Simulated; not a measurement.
# Pt3BPr, PBE: a self-consistent calculation at fixed positions

Program: an electronic-structure code (development build), plane waves with its own PAW datasets. The cell is strained, with displaced atoms. It was generated, and needn't be a real material.

## Input

Lengths are in Å, energies in eV and positions fractional. Keys for the starting density, mixing and convergence are left out.

```yaml
crystal:
  lattice:
    - [4.125939, 0.018942, 0.0141]
    - [0.018942, 4.019459, -0.012862]
    - [0.017862, -0.016295, 5.110682]
  atoms:
    - { symbol: Pt, position: [0.003836, 0.540169, 0.543917] }
    - { symbol: Pt, position: [0.493442, 0.96194, 0.489994] }
    - { symbol: B, position: [0.482201, 0.513968, 0.658934] }
    - { symbol: Pr, position: [0.053939, 0.998057, 0.045291] }
    - { symbol: Pt, position: [0.512134, 0.555542, 0.063477] }
kpoints:
  mp_grid: { grid: [4, 5, 4], shift: [0.0, 0.0, 0.5] }
magnetization:
  spin_polarized: false
scf:
  occupations: { method: fermi_dirac }
  lower_state_search: "off"
hamiltonian:
  pseudopotentials: { kind: paw }
  xc: pbe
basis:
  ecutwfc: 420
```

## Result

- Free energy: -44662.1539 eV per cell, -8932.4308 eV per atom (its zero depends on the PAW datasets)
- Energy extrapolated to zero smearing: -44661.9227 eV per cell
- Valence electrons: 70
- k-points at the start of the run: 40
- Spin: not polarised

Electrons near each atom are the smooth valence density's integral over a sphere (radii in Å: Pt 1.40, B 1.15, Pr 1.40). The spheres may overlap, only waves up to 11 Å⁻¹ are summed, and the values aren't ionic charges.

| Atom | Electrons |
|---|---|
| Pt 1 | 17.14 |
| Pt 2 | 17.20 |
| B 3 | 3.30 |
| Pr 4 | 10.57 |
| Pt 5 | 17.23 |

Long-wave Fourier components of the smooth valence density, as its integral over the cell times exp(-iG·r), in electrons:

| h k l | d, Å | Re | Im |
|---|---|---|---|
| 0 0 1 | 5.111 | -7.75 | -3.38 |
| 1 0 0 | 4.126 | -7.95 | -2.79 |
| 0 1 0 | 4.019 | -6.66 | 11.5 |
| 1 0 1 | 3.221 | -4.01 | 5.08 |
| 1 0 -1 | 3.199 | -3.87 | -5.71 |
| 0 1 -1 | 3.169 | -4.62 | 0.73 |
| 0 1 1 | 3.149 | -2.97 | -4.31 |
| 1 1 0 | 2.893 | -4.30 | -6.04 |
| 1 -1 0 | 2.866 | -4.18 | 0.99 |
| 0 0 2 | 2.555 | 26.4 | -13.4 |
| 1 1 1 | 2.518 | 25.0 | -9.81 |
| 1 1 -1 | 2.517 | 30.3 | 0.68 |
| 1 -1 1 | 2.510 | 29.3 | -4.52 |
| 1 -1 -1 | 2.490 | 26.9 | 6.26 |

This state isn't known to be the ground state.
